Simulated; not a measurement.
# Sb2Be2Na2, a composed functional: a self-consistent calculation at fixed positions

Program: an electronic-structure code (development build), plane waves with its own PAW datasets. The cell is strained, with displaced atoms. It was generated, and needn't be a real material.

## Input

Lengths are in Å, energies in eV and positions fractional. Keys for the starting density, mixing and convergence are left out.

```yaml
crystal:
  lattice:
    - [4.120121, 0.014095, -0.033649]
    - [-2.047854, 3.490132, 0.01129]
    - [-0.075678, -0.014373, 9.217721]
  atoms:
    - { symbol: Sb, position: [0.30609, 0.682381, 0.241871] }
    - { symbol: Sb, position: [0.692315, 0.331429, 0.77216] }
    - { symbol: Be, position: [0.333783, 0.624623, 0.754816] }
    - { symbol: Be, position: [0.668103, 0.31456, 0.243665] }
    - { symbol: Na, position: [0.983017, 0.971175, 0.002102] }
    - { symbol: Na, position: [0.985937, 0.989923, 0.502991] }
kpoints:
  mp_grid: { grid: [4, 4, 1], shift: [0, 0, 0] }
magnetization:
  spin_polarized: false
scf:
  occupations: { method: fermi_dirac }
hamiltonian:
  pseudopotentials: { kind: paw }
  xc:
    exchange: hjs_pbesol
    correlation: pbesol
    exx: { coeff: 0.157, omega: 0.293 }
basis:
  ecutwfc: 420
```

## Result

The hybrid ran on the mesh above. Its free energy and density were then corrected to a 5×5×2 mesh, by adding the change that a PBEsol run showed between the two meshes.

- Free energy: -15985.8324 eV per cell, -2664.3054 eV per atom (its zero depends on the PAW datasets)
- Valence electrons: 52
- k-points at the start of the run: 10
- Spin: not polarised

Electrons near each atom are the smooth valence density's integral over a sphere (radii in Å: Sb 1.40, Be 1.31, Na 1.40). The spheres may overlap, only waves up to 11 Å⁻¹ are summed, and the values aren't ionic charges.

| Atom | Electrons |
|---|---|
| Sb 1 | 13.39 |
| Sb 2 | 13.37 |
| Be 3 | 1.93 |
| Be 4 | 1.98 |
| Na 5 | 8.29 |
| Na 6 | 8.21 |

Long-wave Fourier components of the smooth valence density, as the integral over the cell of the density times exp(-iG·r), in electrons:

| h k l | d, Å | Re | Im |
|---|---|---|---|
| 0 0 1 | 9.217 | 2.81 | -0.07 |
| 0 0 2 | 4.608 | -10.2 | 1.53 |
| 1 0 0 | 3.560 | 6.16 | 1.35 |
| 1 -1 0 | 3.539 | -0.32 | -0.89 |
| 0 1 0 | 3.497 | 4.04 | 1.96 |
| 1 0 -1 | 3.339 | 16.2 | 0.95 |
| 1 -1 -1 | 3.318 | -14.2 | -2.38 |
| 1 0 1 | 3.304 | -17.5 | 0.89 |
| 1 -1 1 | 3.290 | 11.6 | -0.35 |
| 0 1 -1 | 3.273 | -16.9 | 0.95 |
| 0 1 1 | 3.266 | 14.9 | -0.78 |
| 0 0 3 | 3.072 | -5.19 | 0.78 |
| 1 0 -2 | 2.839 | 22.1 | 2.50 |
| 1 -1 -2 | 2.824 | 22.2 | 1.22 |

This state isn't known to be the ground state.
